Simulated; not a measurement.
# Ca2CuO3, PBE: a self-consistent calculation at fixed positions

Program: an electronic-structure code (development build), plane waves with its own PAW datasets. The cell is strained, with displaced atoms. It was generated, and needn't be a real material.

## Input

Lengths are in Å, energies in eV and positions fractional. Keys for the starting density, mixing and convergence are left out.

```yaml
crystal:
  lattice:
    - [-0.019865, 0.048141, 3.185847]
    - [-0.148605, -3.930552, -0.055822]
    - [6.051046, 2.181848, -1.602313]
  atoms:
    - { symbol: Ca, position: [0.64686, 0.123273, 0.331428] }
    - { symbol: Ca, position: [0.298524, 0.843532, 0.713218] }
    - { symbol: Cu, position: [0.05682, 0.449576, 0.034751] }
    - { symbol: O, position: [0.877339, 0.292754, 0.659812] }
    - { symbol: O, position: [0.075563, 0.646455, 0.30167] }
    - { symbol: O, position: [0.028842, 0.017447, 0.980327] }
kpoints:
  mp_grid: { grid: [6, 5, 3], shift: [0.0, 0.0, 0.5] }
magnetization:
  spin_polarized: false
scf:
  occupations: { method: fermi_dirac }
  lower_state_search: "off"
hamiltonian:
  pseudopotentials: { kind: paw }
  xc: pbe
basis:
  ecutwfc: 420
```

## Result

- Free energy: -11963.6904 eV per cell, -1993.9484 eV per atom (its zero depends on the PAW datasets)
- Energy extrapolated to zero smearing: -11963.6591 eV per cell
- Valence electrons: 57
- k-points at the start of the run: 46
- Spin: not polarised

Electrons near each atom are the smooth valence density's integral over a sphere (radii in Å: Ca 1.40, Cu 1.40, O 0.95). The spheres may overlap, only waves up to 11 Å⁻¹ are summed, and the values aren't ionic charges.

| Atom | Electrons |
|---|---|
| Ca 1 | 8.88 |
| Ca 2 | 8.81 |
| Cu 3 | 20.49 |
| O 4 | 5.68 |
| O 5 | 5.81 |
| O 6 | 5.88 |

Long-wave Fourier components of the smooth valence density, as its integral over the cell times exp(-iG·r), in electrons:

| h k l | d, Å | Re | Im |
|---|---|---|---|
| 0 0 1 | 5.953 | 11.9 | -2.80 |
| 0 1 -1 | 3.813 | -8.62 | -8.06 |
| 0 1 0 | 3.640 | -5.84 | -5.38 |
| 1 0 -1 | 3.087 | 13.1 | -5.78 |
| 1 0 0 | 3.066 | 20.3 | -5.70 |
| 0 0 2 | 2.977 | 3.91 | -4.11 |
| 0 1 -2 | 2.905 | -7.60 | -15.9 |
| 0 1 1 | 2.686 | -11.2 | 1.67 |
| 1 -1 0 | 2.509 | -22.7 | 7.59 |
| 1 0 -2 | 2.501 | 17.3 | 4.02 |
| 1 0 1 | 2.467 | 17.6 | -8.81 |
| 1 1 -1 | 2.436 | -25.0 | -9.18 |
| 1 -1 1 | 2.345 | 0.41 | 9.64 |
| 1 1 -2 | 2.303 | -1.14 | -4.71 |

This state isn't known to be the ground state.
